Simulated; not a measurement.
# Bi2K2F12, r2SCAN: a self-consistent calculation at fixed positions

Program: an electronic-structure code (development build), plane waves with its own PAW datasets. The cell is strained, with displaced atoms. It was generated, and needn't be a real material.

## Input

Lengths are in Å, energies in eV and positions fractional. Keys for the starting density, mixing and convergence are left out.

```yaml
crystal:
  lattice:
    - [5.185486, 0.015562, 0.001729]
    - [0.015562, 5.177143, -0.04591]
    - [0.003318, -0.088094, 9.826101]
  atoms:
    - { symbol: Bi, position: [0.995385, 0.994073, 0.255137] }
    - { symbol: Bi, position: [0.99546, 0.002211, 0.751784] }
    - { symbol: K, position: [0.519842, 0.506337, 0.008964] }
    - { symbol: K, position: [0.499287, 0.484298, 0.493577] }
    - { symbol: F, position: [0.296929, 0.714677, 0.23998] }
    - { symbol: F, position: [0.714007, 0.69762, 0.743331] }
    - { symbol: F, position: [0.73556, 0.301415, 0.257976] }
    - { symbol: F, position: [0.288134, 0.277378, 0.740724] }
    - { symbol: F, position: [0.290727, 0.151651, 0.112616] }
    - { symbol: F, position: [0.132001, 0.709744, 0.883279] }
    - { symbol: F, position: [0.716035, 0.868946, 0.105992] }
    - { symbol: F, position: [0.869576, 0.278988, 0.890038] }
    - { symbol: F, position: [0.697548, 0.128779, 0.609432] }
    - { symbol: F, position: [0.877785, 0.711312, 0.384795] }
    - { symbol: F, position: [0.280051, 0.862466, 0.617521] }
    - { symbol: F, position: [0.127172, 0.271681, 0.394634] }
kpoints:
  mp_grid: { grid: [4, 4, 2], shift: [0.0, 0.5, 0.5] }
magnetization:
  spin_polarized: false
scf:
  occupations: { method: fermi_dirac }
  lower_state_search: "off"
hamiltonian:
  pseudopotentials: { kind: paw }
  xc: r2scan
basis:
  ecutwfc: 500
```

## Result

- Free energy: -37623.9529 eV per cell, -2351.4971 eV per atom (its zero depends on the PAW datasets)
- Energy extrapolated to zero smearing: -37623.9524 eV per cell
- Valence electrons: 132
- k-points at the start of the run: 16
- Spin: not polarised

Electrons near each atom are the smooth valence density's integral over a sphere (radii in Å: Bi 1.40, K 1.40, F 0.96). The spheres may overlap, only waves up to 11 Å⁻¹ are summed, and the values aren't ionic charges.

| Atom | Electrons |
|---|---|
| Bi 1 | 12.70 |
| Bi 2 | 12.70 |
| K 3 | 7.89 |
| K 4 | 7.88 |
| F 5 | 6.65 |
| F 6 | 6.64 |
| F 7 | 6.67 |
| F 8 | 6.66 |
| F 9 | 6.63 |
| F 10 | 6.66 |
| F 11 | 6.66 |
| F 12 | 6.68 |
| F 13 | 6.65 |
| F 14 | 6.68 |
| F 15 | 6.67 |
| F 16 | 6.68 |

Long-wave Fourier components of the smooth valence density, as its integral over the cell times exp(-iG·r), in electrons:

| h k l | d, Å | Re | Im |
|---|---|---|---|
| 0 0 1 | 9.825 | -0.81 | -0.26 |
| 1 0 0 | 5.185 | 14.6 | 1.34 |
| 0 1 0 | 5.176 | 13.3 | -0.76 |
| 0 0 2 | 4.912 | -25.2 | -0.80 |
| 0 1 -1 | 4.614 | -0.71 | 0.37 |
| 1 0 1 | 4.587 | 0.47 | 0.59 |
| 1 0 -1 | 4.585 | -1.07 | 1.00 |
| 0 1 1 | 4.546 | -0.44 | 2.70 |
| 1 1 0 | 3.675 | 23.9 | -0.78 |
| 1 -1 0 | 3.652 | 24.2 | -1.39 |
| 0 1 -2 | 3.595 | -22.4 | 17.0 |
| 1 0 2 | 3.568 | -24.4 | 24.1 |
| 1 0 -2 | 3.565 | -21.1 | -22.6 |
| 0 1 2 | 3.532 | -20.3 | -20.5 |

This state isn't known to be the ground state.
